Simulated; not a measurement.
# S2Ce2F2, PBE: a self-consistent calculation at fixed positions

Program: an electronic-structure code (development build), plane waves with its own PAW datasets. The cell is strained, with displaced atoms. It was generated, and needn't be a real material.

## Input

Lengths are in Å, energies in eV and positions fractional. Keys for the starting density, mixing and convergence are left out.

```yaml
crystal:
  lattice:
    - [4.052531, -0.009629, 0.002437]
    - [-0.009629, 4.076876, -0.004596]
    - [0.004239, -0.007998, 7.100619]
  atoms:
    - { symbol: S, position: [0.247606, 0.251532, 0.645294] }
    - { symbol: S, position: [0.745044, 0.759485, 0.345468] }
    - { symbol: Ce, position: [0.25839, 0.257682, 0.230185] }
    - { symbol: Ce, position: [0.742335, 0.757549, 0.774696] }
    - { symbol: F, position: [0.736526, 0.239723, 0.007757] }
    - { symbol: F, position: [0.245657, 0.760246, 0.996907] }
kpoints:
  mp_grid: { grid: [5, 5, 3], shift: [0.5, 0.5, 0.0] }
magnetization:
  spin_polarized: false
scf:
  occupations: { method: fermi_dirac }
  lower_state_search: "off"
hamiltonian:
  pseudopotentials: { kind: paw }
  xc: pbe
basis:
  ecutwfc: 420
```

## Result

- Free energy: -16583.8646 eV per cell, -2763.9774 eV per atom (its zero depends on the PAW datasets)
- Energy extrapolated to zero smearing: -16583.5589 eV per cell
- Valence electrons: 50
- k-points at the start of the run: 38
- Spin: not polarised

Electrons near each atom are the smooth valence density's integral over a sphere (radii in Å: S 1.32, Ce 1.40, F 0.96). The spheres may overlap, only waves up to 11 Å⁻¹ are summed, and the values aren't ionic charges.

| Atom | Electrons |
|---|---|
| S 1 | 5.34 |
| S 2 | 5.35 |
| Ce 3 | 9.20 |
| Ce 4 | 9.18 |
| F 5 | 6.70 |
| F 6 | 6.70 |

Long-wave Fourier components of the smooth valence density, as the integral over the cell of the density times exp(-iG·r), in electrons:

| h k l | d, Å | Re | Im |
|---|---|---|---|
| 0 0 1 | 7.101 | 9.87 | -0.43 |
| 0 1 0 | 4.077 | 1.00 | 0.00 |
| 1 0 0 | 4.053 | -1.11 | -0.02 |
| 0 0 2 | 3.550 | -1.65 | -0.12 |
| 0 1 -1 | 3.539 | 7.01 | 0.00 |
| 0 1 1 | 3.532 | -5.64 | 0.69 |
| 1 0 1 | 3.521 | -5.87 | 0.50 |
| 1 0 -1 | 3.518 | 5.09 | 0.12 |
| 1 -1 0 | 2.881 | 2.78 | 0.08 |
| 1 1 0 | 2.867 | -2.74 | 1.08 |
| 0 1 -2 | 2.680 | 7.41 | -0.37 |
| 0 1 2 | 2.674 | -6.12 | 0.06 |
| 1 0 2 | 2.672 | -5.25 | -0.27 |
| 1 -1 1 | 2.672 | -11.9 | -0.61 |

This state isn't known to be the ground state. Spin polarisation was switched off, and a magnetic state may lie much lower.
